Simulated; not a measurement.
# S2O8Zn2, a composed functional: a self-consistent calculation at fixed positions

Program: an electronic-structure code (development build), plane waves with its own PAW datasets. The cell is a slab in vacuum. It was generated, and needn't be a real material.

## Input

Lengths are in Å, energies in eV and positions fractional. Keys for the starting density, mixing and convergence are left out.

```yaml
crystal:
  lattice:
    - [5.067992, 0.0, 0.0]
    - [-2.60254, 4.390085, 0.0]
    - [0.0, 0.0, 16.049593]
  atoms:
    - { symbol: S, position: [0.291248, 0.792249, 0.217672] }
    - { symbol: S, position: [0.638537, 0.534548, 0.48396] }
    - { symbol: O, position: [0.125857, 0.453826, 0.184465] }
    - { symbol: O, position: [0.479039, 0.228963, 0.449538] }
    - { symbol: O, position: [0.136577, 0.945495, 0.190396] }
    - { symbol: O, position: [0.480153, 0.69796, 0.453461] }
    - { symbol: O, position: [0.951816, 0.077013, 0.052014] }
    - { symbol: O, position: [0.283732, 0.806636, 0.313889] }
    - { symbol: O, position: [0.607349, 0.933861, 0.190824] }
    - { symbol: O, position: [0.943208, 0.669201, 0.450651] }
    - { symbol: Zn, position: [0.952978, 0.102854, 0.153765] }
    - { symbol: Zn, position: [0.286848, 0.840451, 0.417432] }
kpoints:
  mp_grid: { grid: [4, 4, 1], shift: [0.5, 0.5, 0.0] }
magnetization:
  spin_polarized: false
scf:
  occupations: { method: fermi_dirac, width: 0.0865 }
  lower_state_search: "off"
hamiltonian:
  pseudopotentials: { kind: paw }
  xc:
    exchange: { pbe: { weight: 1.0, kappa: 0.755, mu: 0.1406 } }
    correlation: { pbe: { weight: 1.0, beta: 0.0422 } }
basis:
  ecutwfc: 420
```

## Result

- Free energy: -12841.4238 eV per cell, -1070.1186 eV per atom (its zero depends on the PAW datasets)
- Energy extrapolated to zero smearing: -12841.2557 eV per cell
- Valence electrons: 84
- k-points at the start of the run: 8
- Spin: not polarised

Electrons near each atom are the smooth valence density's integral over a sphere (radii in Å: S 1.32, O 0.95, Zn 1.40). The spheres may overlap, only waves up to 11 Å⁻¹ are summed, and the values aren't ionic charges.

| Atom | Electrons |
|---|---|
| S 1 | 9.78 |
| S 2 | 9.09 |
| O 3 | 5.99 |
| O 4 | 6.05 |
| O 5 | 6.19 |
| O 6 | 6.10 |
| O 7 | 5.47 |
| O 8 | 5.99 |
| O 9 | 6.17 |
| O 10 | 6.21 |
| Zn 11 | 15.30 |
| Zn 12 | 14.83 |

Long-wave Fourier components of the smooth valence density, as its integral over the cell times exp(-iG·r), in electrons:

| h k l | d, Å | Re | Im |
|---|---|---|---|
| 0 0 1 | 16.050 | -15.0 | -50.9 |
| 0 0 2 | 8.025 | 4.58 | -3.17 |
| 0 0 3 | 5.350 | -33.5 | -19.7 |
| 1 -1 0 | 4.419 | -8.42 | 4.43 |
| 0 1 0 | 4.390 | 17.9 | 15.9 |
| 1 0 0 | 4.359 | 5.14 | -14.8 |
| 1 -1 1 | 4.260 | 19.1 | 29.3 |
| 1 -1 -1 | 4.260 | 4.27 | 10.6 |
| 0 1 1 | 4.234 | 21.9 | -34.0 |
| 0 1 -1 | 4.234 | 2.30 | -2.05 |
| 1 0 1 | 4.207 | 7.40 | 0.49 |
| 1 0 -1 | 4.207 | 34.3 | 14.7 |
| 0 0 4 | 4.012 | 0.63 | 37.9 |
| 1 -1 2 | 3.871 | 26.7 | -24.4 |

This state isn't known to be the ground state.
